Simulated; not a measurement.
# Cl6Ni2, r2SCAN: a self-consistent calculation at fixed positions

Program: an electronic-structure code (development build), plane waves with its own PAW datasets. The cell is disordered. It was generated, and needn't be a real material.

## Input

Lengths are in Å, energies in eV and positions fractional. Keys for the starting density, mixing and convergence are left out.

```yaml
crystal:
  lattice:
    - [5.168215, -0.674527, 0.196704]
    - [0.886946, 5.355783, -0.49033]
    - [-1.967912, -0.392586, 6.643847]
  atoms:
    - { symbol: Cl, position: [0.554944, 0.22839, 0.908338] }
    - { symbol: Cl, position: [0.796278, 0.638684, 0.200395] }
    - { symbol: Cl, position: [0.132243, 0.00575, 0.476926] }
    - { symbol: Cl, position: [0.20274, 0.520924, 0.547765] }
    - { symbol: Ni, position: [0.600247, 0.225853, 0.358826] }
    - { symbol: Ni, position: [0.725056, 0.783317, 0.647383] }
    - { symbol: Cl, position: [0.037929, 0.004099, 0.060164] }
    - { symbol: Cl, position: [0.048116, 0.4336, 0.890833] }
kpoints:
  mp_grid: { grid: [4, 4, 3], shift: [0.0, 0.5, 0.5] }
magnetization:
  spin_polarized: false
scf:
  occupations: { method: cold, width: 0.0627 }
  lower_state_search: "off"
hamiltonian:
  pseudopotentials: { kind: paw }
  xc: r2scan
basis:
  ecutwfc: 500
```

## Result

- Free energy: -18184.7737 eV per cell, -2273.0967 eV per atom (its zero depends on the PAW datasets)
- Energy extrapolated to zero smearing: -18184.7762 eV per cell
- Valence electrons: 78
- k-points at the start of the run: 24
- Spin: not polarised

Electrons near each atom are the smooth valence density's integral over a sphere (radii in Å: Cl 1.28, Ni 1.38). The spheres may overlap, only waves up to 11 Å⁻¹ are summed, and the values aren't ionic charges.

| Atom | Electrons |
|---|---|
| Cl 1 | 6.00 |
| Cl 2 | 6.01 |
| Cl 3 | 6.02 |
| Cl 4 | 6.03 |
| Ni 5 | 16.64 |
| Ni 6 | 16.66 |
| Cl 7 | 6.01 |
| Cl 8 | 5.97 |

Long-wave Fourier components of the smooth valence density, as its integral over the cell times exp(-iG·r), in electrons:

| h k l | d, Å | Re | Im |
|---|---|---|---|
| 0 0 1 | 6.624 | -15.0 | 0.45 |
| 0 1 0 | 5.353 | 3.44 | -3.27 |
| 1 0 0 | 5.066 | -3.15 | 20.0 |
| 0 1 -1 | 4.603 | 13.6 | -1.89 |
| 1 0 -1 | 4.579 | 9.30 | -10.9 |
| 0 1 1 | 3.830 | -19.0 | -6.39 |
| 1 -1 0 | 3.707 | 5.97 | -9.87 |
| 1 1 -1 | 3.697 | -1.07 | 9.60 |
| 1 1 0 | 3.653 | -8.90 | 15.5 |
| 1 0 1 | 3.631 | 8.21 | -1.56 |
| 0 0 2 | 3.312 | 2.14 | 1.60 |
| 1 -1 -1 | 3.297 | 13.8 | -11.0 |
| 1 -1 1 | 3.176 | -18.2 | 11.2 |
| 1 0 -2 | 3.131 | 1.75 | -2.59 |

This state isn't known to be the ground state.
